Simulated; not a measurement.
# Yb2Bi4Mg4, PBE: a self-consistent calculation at fixed positions

Program: an electronic-structure code (development build), plane waves with its own PAW datasets. The cell is strained, with displaced atoms. It was generated, and needn't be a real material.

## Input

Lengths are in Å, energies in eV and positions fractional. Keys for the starting density, mixing and convergence are left out.

```yaml
crystal:
  lattice:
    - [7.279637, 4.133303, -0.048459]
    - [-2.393951, 4.076847, 0.007861]
    - [2.397286, 4.093458, 7.648658]
  atoms:
    - { symbol: Yb, position: [0.994725, 0.023359, 0.997696] }
    - { symbol: Yb, position: [0.496709, 0.504217, 0.001183] }
    - { symbol: Bi, position: [0.216476, 0.887272, 0.228508] }
    - { symbol: Bi, position: [0.718245, 0.386458, 0.249956] }
    - { symbol: Bi, position: [0.27355, 0.603534, 0.768213] }
    - { symbol: Bi, position: [0.779638, 0.117084, 0.760326] }
    - { symbol: Mg, position: [0.032181, 0.698053, 0.624675] }
    - { symbol: Mg, position: [0.514664, 0.179597, 0.635976] }
    - { symbol: Mg, position: [0.484484, 0.829767, 0.370378] }
    - { symbol: Mg, position: [0.977105, 0.311879, 0.372775] }
kpoints:
  mp_grid: { grid: [3, 4, 3], shift: [0.0, 0.0, 0.5] }
magnetization:
  spin_polarized: false
scf:
  occupations: { method: fermi_dirac }
  lower_state_search: "off"
hamiltonian:
  pseudopotentials: { kind: paw }
  xc: pbe
basis:
  ecutwfc: 420
```

## Result

- Free energy: -84876.2677 eV per cell, -8487.6268 eV per atom (its zero depends on the PAW datasets)
- Energy extrapolated to zero smearing: -84876.2019 eV per cell
- Valence electrons: 148
- k-points at the start of the run: 19
- Spin: not polarised

Electrons near each atom are the smooth valence density's integral over a sphere (radii in Å: Yb 1.40, Bi 1.40, Mg 1.40). The spheres may overlap, only waves up to 11 Å⁻¹ are summed, and the values aren't ionic charges.

| Atom | Electrons |
|---|---|
| Yb 1 | 21.99 |
| Yb 2 | 21.98 |
| Bi 3 | 13.02 |
| Bi 4 | 13.04 |
| Bi 5 | 13.05 |
| Bi 6 | 13.03 |
| Mg 7 | 8.84 |
| Mg 8 | 8.86 |
| Mg 9 | 8.83 |
| Mg 10 | 8.87 |

Long-wave Fourier components of the smooth valence density, as its integral over the cell times exp(-iG·r), in electrons:

| h k l | d, Å | Re | Im |
|---|---|---|---|
| 0 0 1 | 7.668 | 23.3 | 0.30 |
| 1 0 0 | 7.383 | 0.45 | -0.35 |
| 1 0 1 | 7.311 | 0.98 | -1.23 |
| 0 1 1 | 4.522 | 0.07 | -1.33 |
| 0 1 0 | 4.513 | 0.95 | -3.19 |
| 1 0 -1 | 4.386 | -1.11 | -1.72 |
| 1 0 2 | 4.340 | -2.16 | -0.20 |
| 2 0 1 | 4.185 | 4.84 | 2.10 |
| 1 -1 0 | 4.142 | 0.49 | 3.84 |
| 1 1 1 | 4.091 | -1.77 | -1.72 |
| 0 0 2 | 3.834 | -3.74 | 1.21 |
| 2 0 0 | 3.692 | 29.9 | -0.17 |
| 1 -1 -1 | 3.658 | 59.9 | 4.50 |
| 2 0 2 | 3.656 | 59.6 | 3.03 |

This state isn't known to be the ground state.
